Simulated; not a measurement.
# Pd3H3Y3, r2SCAN: a self-consistent calculation at fixed positions

Program: an electronic-structure code (development build), plane waves with its own PAW datasets. The cell is a known structure type with other elements put in, at an estimated volume. It was generated, and needn't be a real material.

## Input

Lengths are in Å, energies in eV and positions fractional. Keys for the starting density, mixing and convergence are left out.

```yaml
crystal:
  lattice:
    - [3.363393, 5.825563, 0.0]
    - [-3.363393, 5.825563, 0.0]
    - [0.0, 0.0, 3.256605]
  atoms:
    - { symbol: Pd, position: [0.0, 0.0, 0.5] }
    - { symbol: H, position: [0.245, 0.755, 0.0] }
    - { symbol: H, position: [0.755, 0.0, 0.0] }
    - { symbol: H, position: [0.0, 0.245, 0.0] }
    - { symbol: Pd, position: [0.3333, 0.3334, 0.0] }
    - { symbol: Pd, position: [0.6667, 0.6666, 0.0] }
    - { symbol: "Y", position: [0.585, 0.415, 0.5] }
    - { symbol: "Y", position: [0.415, 0.0, 0.5] }
    - { symbol: "Y", position: [0.0, 0.585, 0.5] }
kpoints:
  mp_grid: { grid: [3, 3, 6], shift: [0.0, 0.0, 0.5] }
magnetization:
  spin_polarized: false
scf:
  occupations: { method: fermi_dirac }
  lower_state_search: "off"
hamiltonian:
  pseudopotentials: { kind: paw }
  xc: r2scan
basis:
  ecutwfc: 500
```

## Result

- Free energy: -32583.6093 eV per cell, -3620.4010 eV per atom (its zero depends on the PAW datasets)
- Energy extrapolated to zero smearing: -32583.5422 eV per cell
- Valence electrons: 90
- k-points at the start of the run: 12
- Spin: not polarised

Electrons near each atom are the smooth valence density's integral over a sphere (radii in Å: Pd 1.40, H 0.66, Y 1.40). The spheres may overlap, only waves up to 11 Å⁻¹ are summed, and the values aren't ionic charges.

| Atom | Electrons |
|---|---|
| Pd 1 | 17.28 |
| H 2 | 0.54 |
| H 3 | 0.54 |
| H 4 | 0.54 |
| Pd 5 | 17.88 |
| Pd 6 | 17.88 |
| Y 7 | 9.26 |
| Y 8 | 9.26 |
| Y 9 | 9.26 |

Long-wave Fourier components of the smooth valence density, as its integral over the cell times exp(-iG·r), in electrons:

| h k l | d, Å | Re | Im |
|---|---|---|---|
| 0 1 0 | 5.826 | -5.36 | 0.00 |
| 1 0 0 | 5.826 | -5.34 | 0.00 |
| 1 1 0 | 5.826 | -5.34 | 0.00 |
| 1 2 0 | 3.363 | 30.2 | -9.87 |
| 1 -1 0 | 3.363 | 30.2 | -9.87 |
| 2 1 0 | 3.363 | 30.2 | 9.87 |
| 0 0 1 | 3.257 | -2.64 | 0.00 |
| 0 2 0 | 2.913 | 9.38 | 0.00 |
| 2 0 0 | 2.913 | 9.36 | 0.00 |
| 2 2 0 | 2.913 | 9.36 | 0.00 |
| 0 1 1 | 2.843 | -18.2 | 0.00 |
| 0 1 -1 | 2.843 | -18.2 | 0.00 |
| 1 0 1 | 2.843 | -18.1 | 0.00 |
| 1 0 -1 | 2.843 | -18.1 | 0.00 |

This state isn't known to be the ground state.
